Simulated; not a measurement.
# K4AsP2, r2SCAN: a self-consistent calculation at fixed positions

Program: an electronic-structure code (development build), plane waves with its own PAW datasets. The cell is a known structure type with other elements put in, at an estimated volume. It was generated, and needn't be a real material.

## Input

Lengths are in Å, energies in eV and positions fractional. Keys for the starting density, mixing and convergence are left out.

```yaml
crystal:
  lattice:
    - [2.792034, 4.835945, 0.0]
    - [-2.792034, 4.835945, 0.0]
    - [0.0, -3.22396, 8.854485]
  atoms:
    - { symbol: K, position: [0.3891, 0.3891, 0.1673] }
    - { symbol: K, position: [0.6109, 0.6109, 0.8327] }
    - { symbol: As, position: [0.0, 0.0, 0.0] }
    - { symbol: P, position: [0.0883, 0.0883, 0.2649] }
    - { symbol: P, position: [0.9117, 0.9117, 0.7351] }
    - { symbol: K, position: [0.208, 0.208, 0.624] }
    - { symbol: K, position: [0.792, 0.792, 0.376] }
kpoints:
  mp_grid: { grid: [4, 4, 2], shift: [0.5, 0.5, 0.0] }
magnetization:
  spin_polarized: false
scf:
  occupations: { method: gaussian, width: 0.0548 }
  lower_state_search: "off"
hamiltonian:
  pseudopotentials: { kind: paw }
  xc: r2scan
basis:
  ecutwfc: 500
```

## Result

- Free energy: -12554.4263 eV per cell, -1793.4895 eV per atom (its zero depends on the PAW datasets)
- Energy extrapolated to zero smearing: -12554.4161 eV per cell
- Valence electrons: 61
- k-points at the start of the run: 12
- Spin: not polarised

Electrons near each atom are the smooth valence density's integral over a sphere (radii in Å: K 1.40, As 1.40, P 1.39). The spheres may overlap, only waves up to 11 Å⁻¹ are summed, and the values aren't ionic charges.

| Atom | Electrons |
|---|---|
| K 1 | 7.84 |
| K 2 | 7.84 |
| As 3 | 14.08 |
| P 4 | 4.34 |
| P 5 | 4.34 |
| K 6 | 7.84 |
| K 7 | 7.84 |

Long-wave Fourier components of the smooth valence density, as its integral over the cell times exp(-iG·r), in electrons:

| h k l | d, Å | Re | Im |
|---|---|---|---|
| 0 0 1 | 8.854 | 9.86 | 0.00 |
| 1 1 -1 | 4.758 | 11.7 | 0.00 |
| 0 1 0 | 4.758 | 11.7 | 0.00 |
| 1 0 0 | 4.758 | 11.7 | 0.00 |
| 0 1 -1 | 4.544 | 6.28 | 0.00 |
| 1 0 -1 | 4.544 | 6.28 | 0.00 |
| 1 1 0 | 4.544 | 6.27 | 0.00 |
| 0 0 2 | 4.427 | -0.74 | 0.00 |
| 0 1 1 | 3.909 | 2.66 | 0.00 |
| 1 0 1 | 3.909 | 2.66 | 0.00 |
| 1 1 -2 | 3.909 | 2.66 | 0.00 |
| 0 1 -2 | 3.576 | 28.6 | 0.00 |
| 1 0 -2 | 3.576 | 28.6 | 0.00 |
| 1 1 1 | 3.576 | 28.6 | 0.00 |

This state isn't known to be the ground state.
